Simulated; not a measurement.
# OsK2Br6, PBEsol +U: a self-consistent calculation at fixed positions

Program: an electronic-structure code (development build), plane waves with its own PAW datasets. The cell is a known structure type with other elements put in, at an estimated volume. It was generated, and needn't be a real material.

## Input

Lengths are in Å, energies in eV and positions fractional. Keys for the starting density, mixing and convergence are left out.

```yaml
crystal:
  lattice:
    - [0.0, 5.25742849, 5.25742849]
    - [5.25742849, 0.0, 5.25742849]
    - [5.25742849, 5.25742849, 0.0]
  atoms:
    - { symbol: Os, position: [0.0, 0.0, 0.0], spin: 4.0 }
    - { symbol: K, position: [0.25, 0.25, 0.25] }
    - { symbol: K, position: [0.75, 0.75, 0.75] }
    - { symbol: Br, position: [0.761779263, 0.238220737, 0.238220737] }
    - { symbol: Br, position: [0.238220737, 0.761779263, 0.761779263] }
    - { symbol: Br, position: [0.238220737, 0.761779263, 0.238220737] }
    - { symbol: Br, position: [0.761779263, 0.238220737, 0.761779263] }
    - { symbol: Br, position: [0.238220737, 0.238220737, 0.761779263] }
    - { symbol: Br, position: [0.761779263, 0.761779263, 0.238220737] }
kpoints:
  mp_grid: { grid: [3, 3, 3], shift: [0.0, 0.0, 0.0] }
magnetization:
  spin_polarized: true
scf:
  occupations: { method: fermi_dirac }
hamiltonian:
  pseudopotentials: { kind: paw }
  xc: pbesol
  hubbard:
    projectors: all-electron-ortho-atomic
    sites: [{ species: Os, l: d, u_eff: 1.32 }]
basis:
  ecutwfc: 420
```

## Result

- Free energy: -30708.5941 eV per cell, -3412.0660 eV per atom (its zero depends on the PAW datasets)
- Energy extrapolated to zero smearing: -30708.5549 eV per cell
- Valence electrons: 76
- k-points at the start of the run: 14 (the crystal's symmetry wasn't imposed)
- Spin: collinear
- Total spin moment of the cell: about 2.0 μB

Electrons near each atom are the smooth valence density's integral over a sphere (radii in Å: Os 1.40, K 1.40, Br 1.40). The spheres may overlap, only waves up to 11 Å⁻¹ are summed, and the values aren't ionic charges. The spin moments are the program's own, from other spheres that don't overlap.

| Atom | Electrons | Spin moment, μB |
|---|---|---|
| Os 1 | 14.69 | 1.24 |
| K 2 | 7.78 | 0.01 |
| K 3 | 7.78 | 0.01 |
| Br 4 | 6.09 | 0.04 |
| Br 5 | 6.09 | 0.04 |
| Br 6 | 6.09 | 0.04 |
| Br 7 | 6.09 | 0.04 |
| Br 8 | 6.09 | 0.04 |
| Br 9 | 6.09 | 0.04 |

Eigenvalues of the Hubbard occupation matrices (spin up; spin down):

- Os 1 5d: 0.53 0.53 0.99 0.99 0.99; 0.36 0.36 0.48 0.48 0.86

Long-wave Fourier components of the smooth valence density, as its integral over the cell times exp(-iG·r), in electrons:

| h k l | d, Å | Re | Im |
|---|---|---|---|
| 0 0 1 | 6.071 | 16.2 | 0.00 |
| 0 1 0 | 6.071 | 16.1 | 0.00 |
| 1 0 0 | 6.071 | 16.2 | 0.00 |
| 1 1 1 | 6.071 | 16.2 | 0.00 |
| 0 1 1 | 5.257 | 9.45 | 0.00 |
| 1 0 1 | 5.257 | 9.45 | 0.00 |
| 1 1 0 | 5.257 | 9.45 | 0.00 |
| 0 1 -1 | 3.718 | 14.7 | 0.00 |
| 1 0 -1 | 3.718 | 14.8 | 0.00 |
| 1 1 2 | 3.718 | 14.8 | 0.00 |
| 1 2 1 | 3.718 | 14.7 | 0.00 |
| 1 -1 0 | 3.718 | 14.7 | 0.00 |
| 2 1 1 | 3.718 | 14.8 | 0.00 |
| 1 1 -1 | 3.170 | 9.01 | 0.00 |

This state isn't known to be the ground state.
